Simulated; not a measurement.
# La2, LDA: a self-consistent calculation at fixed positions

Program: an electronic-structure code (development build), plane waves with its own PAW datasets. The cell is a known structure type with other elements put in, at an estimated volume. It was generated, and needn't be a real material.

## Input

Lengths are in Å, energies in eV and positions fractional. Keys for the starting density, mixing and convergence are left out.

```yaml
crystal:
  lattice:
    - [1.93181, 3.345993, 0.0]
    - [-1.93181, 3.345993, 0.0]
    - [0.0, 0.0, 6.083841]
  atoms:
    - { symbol: La, position: [0.33333, 0.33334, 0.25] }
    - { symbol: La, position: [0.66666, 0.66667, 0.75] }
kpoints:
  mp_grid: { grid: [5, 5, 3], shift: [0.0, 0.0, 0.0] }
magnetization:
  spin_polarized: false
scf:
  occupations: { method: methfessel_paxton, width: 0.1836 }
  lower_state_search: "off"
hamiltonian:
  pseudopotentials: { kind: paw }
  xc: lda
basis:
  ecutwfc: 420
```

## Result

- Free energy: -12152.0336 eV per cell, -6076.0168 eV per atom (its zero depends on the PAW datasets)
- Energy extrapolated to zero smearing: -12152.0333 eV per cell
- Valence electrons: 22
- k-points at the start of the run: 10
- Spin: not polarised

Electrons near each atom are the smooth valence density's integral over a sphere (radii in Å: La 1.40). The spheres may overlap, only waves up to 11 Å⁻¹ are summed, and the values aren't ionic charges.

| Atom | Electrons |
|---|---|
| La 1 | 8.22 |
| La 2 | 8.22 |

Long-wave Fourier components of the smooth valence density, as its integral over the cell times exp(-iG·r), in electrons:

| h k l | d, Å | Re | Im |
|---|---|---|---|
| 1 1 0 | 3.346 | -4.69 | 0.00 |
| 0 1 0 | 3.346 | -4.69 | 0.00 |
| 1 0 0 | 3.346 | -4.69 | 0.00 |
| 0 0 2 | 3.042 | -8.01 | 0.00 |
| 1 1 1 | 2.932 | 6.56 | 0.00 |
| 1 1 -1 | 2.932 | -6.56 | 0.00 |
| 0 1 1 | 2.932 | -6.56 | 0.00 |
| 0 1 -1 | 2.932 | 6.56 | 0.00 |
| 1 0 1 | 2.932 | -6.56 | 0.00 |
| 1 0 -1 | 2.932 | 6.56 | 0.00 |
| 1 1 2 | 2.251 | 2.18 | 0.00 |
| 1 1 -2 | 2.251 | 2.18 | 0.00 |
| 0 1 2 | 2.251 | 2.18 | 0.00 |
| 0 1 -2 | 2.251 | 2.18 | 0.00 |

This state isn't known to be the ground state.
